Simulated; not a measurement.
# KAu2Cr, a composed functional: a self-consistent calculation at fixed positions

Program: an electronic-structure code (development build), plane waves with its own PAW datasets. The cell is a known structure type with other elements put in, at an estimated volume. It was generated, and needn't be a real material.

## Input

Lengths are in Å, energies in eV and positions fractional. Keys for the starting density, mixing and convergence are left out.

```yaml
crystal:
  lattice:
    - [3.356418, 0.0, 0.0]
    - [-1.678209, 2.906755, 0.0]
    - [-1.678209, 0.968918, 6.575667]
  atoms:
    - { symbol: K, position: [0.0, 0.0, 0.0], spin: 0.0 }
    - { symbol: Au, position: [0.2241, 0.7759, 0.6723], spin: 0.0 }
    - { symbol: Au, position: [0.7759, 0.2241, 0.3277], spin: 0.0 }
    - { symbol: Cr, position: [0.5, 0.5, 0.5], spin: 3.0 }
kpoints:
  mp_grid: { grid: [6, 6, 3], shift: [0, 0, 0] }
magnetization:
  spin_polarized: true
scf:
  occupations: { method: fermi_dirac }
hamiltonian:
  pseudopotentials: { kind: paw }
  xc: { preset: r2scan0, exx: 0.338 }
basis:
  ecutwfc: 500
```

## Result

- Free energy: -31235.0203 eV per cell, -7808.7551 eV per atom (its zero depends on the PAW datasets)
- Energy extrapolated to zero smearing: -31235.0175 eV per cell
- Valence electrons: 61
- k-points at the start of the run: 34
- Spin: collinear
- Total spin moment of the cell: about 4.2 μB

Electrons near each atom are the smooth valence density's integral over a sphere (radii in Å: K 1.40, Au 1.40, Cr 1.40). The spheres may overlap, only waves up to 11 Å⁻¹ are summed, and the values aren't ionic charges. The spin moments are the program's own, from other spheres that don't overlap.

| Atom | Electrons | Spin moment, μB |
|---|---|---|
| K 1 | 8.09 | 0.01 |
| Au 2 | 18.53 | 0.14 |
| Au 3 | 18.53 | 0.14 |
| Cr 4 | 15.13 | 3.33 |

Long-wave Fourier components of the smooth valence density, as its integral over the cell times exp(-iG·r), in electrons:

| h k l | d, Å | Re | Im |
|---|---|---|---|
| 0 0 1 | 6.576 | -21.1 | 0.00 |
| 0 0 2 | 3.288 | 1.10 | 0.00 |
| 1 0 0 | 2.876 | -0.75 | 0.00 |
| 1 -1 -1 | 2.876 | -0.75 | 0.00 |
| 0 1 0 | 2.876 | -0.75 | 0.00 |
| 1 0 -1 | 2.788 | -7.07 | 0.00 |
| 0 1 1 | 2.788 | -7.07 | 0.00 |
| 1 -1 0 | 2.788 | -7.08 | 0.00 |
| 1 0 1 | 2.504 | 28.1 | 0.00 |
| 1 -1 -2 | 2.504 | 28.1 | 0.00 |
| 0 1 -1 | 2.504 | 28.1 | 0.00 |
| 1 0 -2 | 2.340 | 8.97 | 0.00 |
| 0 1 2 | 2.340 | 8.97 | 0.00 |
| 1 -1 1 | 2.340 | 8.97 | 0.00 |

This state isn't known to be the ground state.
